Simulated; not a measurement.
# V4Pd8, PBE: a self-consistent calculation at fixed positions

Program: an electronic-structure code (development build), plane waves with its own PAW datasets. The cell is strained, with displaced atoms. It was generated, and needn't be a real material.

## Input

Lengths are in Å, energies in eV and positions fractional. Keys for the starting density, mixing and convergence are left out.

```yaml
crystal:
  lattice:
    - [-1.38477, -4.282676, 5.774849]
    - [5.508592, -0.030047, -0.02948]
    - [1.34456, 4.270089, 1.905895]
  atoms:
    - { symbol: V, position: [0.000142, 0.001179, 0.978832] }
    - { symbol: V, position: [0.988984, 0.497548, 0.955081] }
    - { symbol: V, position: [0.505577, 0.996107, 0.495792] }
    - { symbol: V, position: [0.510048, 0.542417, 0.447286] }
    - { symbol: Pd, position: [0.339344, 0.353065, 0.016285] }
    - { symbol: Pd, position: [0.343791, 0.807184, 0.032311] }
    - { symbol: Pd, position: [0.815553, 0.352195, 0.497222] }
    - { symbol: Pd, position: [0.839182, 0.833132, 0.499973] }
    - { symbol: Pd, position: [0.173186, 0.197801, 0.470262] }
    - { symbol: Pd, position: [0.168089, 0.693048, 0.453232] }
    - { symbol: Pd, position: [0.680073, 0.161379, 0.99713] }
    - { symbol: Pd, position: [0.670385, 0.641985, 0.003619] }
kpoints:
  mp_grid: { grid: [3, 4, 4], shift: [0.0, 0.0, 0.0] }
magnetization:
  spin_polarized: false
scf:
  occupations: { method: fermi_dirac }
  lower_state_search: "off"
hamiltonian:
  pseudopotentials: { kind: paw }
  xc: pbe
basis:
  ecutwfc: 420
```

## Result

- Free energy: -67434.5104 eV per cell, -5619.5425 eV per atom (its zero depends on the PAW datasets)
- Energy extrapolated to zero smearing: -67434.3285 eV per cell
- Valence electrons: 196
- k-points at the start of the run: 26
- Spin: not polarised

Electrons near each atom are the smooth valence density's integral over a sphere (radii in Å: V 1.40, Pd 1.40). The spheres may overlap, only waves up to 11 Å⁻¹ are summed, and the values aren't ionic charges.

| Atom | Electrons |
|---|---|
| V 1 | 12.05 |
| V 2 | 12.16 |
| V 3 | 12.08 |
| V 4 | 12.38 |
| Pd 5 | 17.45 |
| Pd 6 | 17.53 |
| Pd 7 | 17.50 |
| Pd 8 | 17.47 |
| Pd 9 | 17.32 |
| Pd 10 | 17.41 |
| Pd 11 | 17.40 |
| Pd 12 | 17.50 |

Long-wave Fourier components of the smooth valence density, as the integral over the cell of the density times exp(-iG·r), in electrons:

| h k l | d, Å | Re | Im |
|---|---|---|---|
| 1 0 0 | 7.016 | -1.73 | 3.80 |
| 0 1 0 | 5.260 | -7.03 | 4.82 |
| 0 0 1 | 4.574 | 0.55 | -11.2 |
| 1 -1 0 | 4.499 | 0.42 | 2.05 |
| 1 0 -1 | 4.280 | -6.09 | -6.16 |
| 1 1 0 | 3.968 | 4.63 | -2.73 |
| 1 -1 -1 | 3.942 | -0.49 | 6.09 |
| 0 1 1 | 3.934 | 0.15 | -0.35 |
| 2 0 0 | 3.508 | -17.8 | 1.62 |
| 1 0 1 | 3.499 | -22.5 | 6.80 |
| 2 0 -1 | 3.131 | 4.36 | -0.17 |
| 0 1 -1 | 3.112 | -6.78 | -4.33 |
| 2 -1 0 | 3.111 | 7.62 | -7.67 |
| 2 -1 -1 | 3.091 | -3.13 | -0.34 |

This state isn't known to be the ground state.
